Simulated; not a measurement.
# Lu2, r2SCAN: a self-consistent calculation at fixed positions

Program: an electronic-structure code (development build), plane waves with its own PAW datasets. The cell is a known structure type with other elements put in, at an estimated volume. It was generated, and needn't be a real material.

## Input

Lengths are in Å, energies in eV and positions fractional. Keys for the starting density, mixing and convergence are left out.

```yaml
crystal:
  lattice:
    - [1.789832, 3.100078, 0.0]
    - [-1.789832, 3.100078, 0.0]
    - [0.0, 0.0, 5.629083]
  atoms:
    - { symbol: Lu, position: [0.3333, 0.3334, 0.25] }
    - { symbol: Lu, position: [0.6666, 0.6667, 0.75] }
kpoints:
  mp_grid: { grid: [6, 6, 3], shift: [0.0, 0.0, 0.5] }
magnetization:
  spin_polarized: false
scf:
  occupations: { method: fermi_dirac }
  lower_state_search: "off"
hamiltonian:
  pseudopotentials: { kind: paw }
  xc: r2scan
basis:
  ecutwfc: 500
```

## Result

- Free energy: -29487.4275 eV per cell, -14743.7138 eV per atom (its zero depends on the PAW datasets)
- Energy extrapolated to zero smearing: -29487.3806 eV per cell
- Valence electrons: 50
- k-points at the start of the run: 26
- Spin: not polarised

Electrons near each atom are the smooth valence density's integral over a sphere (radii in Å: Lu 1.40). The spheres may overlap, only waves up to 11 Å⁻¹ are summed, and the values aren't ionic charges.

| Atom | Electrons |
|---|---|
| Lu 1 | 22.77 |
| Lu 2 | 22.77 |

Long-wave Fourier components of the smooth valence density, as its integral over the cell times exp(-iG·r), in electrons:

| h k l | d, Å | Re | Im |
|---|---|---|---|
| 1 0 0 | 3.100 | -17.4 | -0.01 |
| 0 1 0 | 3.100 | -17.4 | 0.01 |
| 1 1 0 | 3.100 | -17.4 | 0.00 |
| 0 0 2 | 2.814 | -32.9 | 0.00 |
| 0 1 1 | 2.716 | -27.9 | 0.01 |
| 0 1 -1 | 2.716 | 27.9 | -0.01 |
| 1 0 1 | 2.716 | -27.9 | -0.01 |
| 1 0 -1 | 2.716 | 27.9 | 0.01 |
| 1 1 1 | 2.716 | 27.9 | 0.00 |
| 1 1 -1 | 2.716 | -27.9 | 0.00 |
| 1 0 2 | 2.084 | 13.2 | 0.00 |
| 1 0 -2 | 2.084 | 13.2 | 0.00 |
| 0 1 2 | 2.084 | 13.2 | 0.00 |
| 0 1 -2 | 2.084 | 13.2 | 0.00 |

This state isn't known to be the ground state.
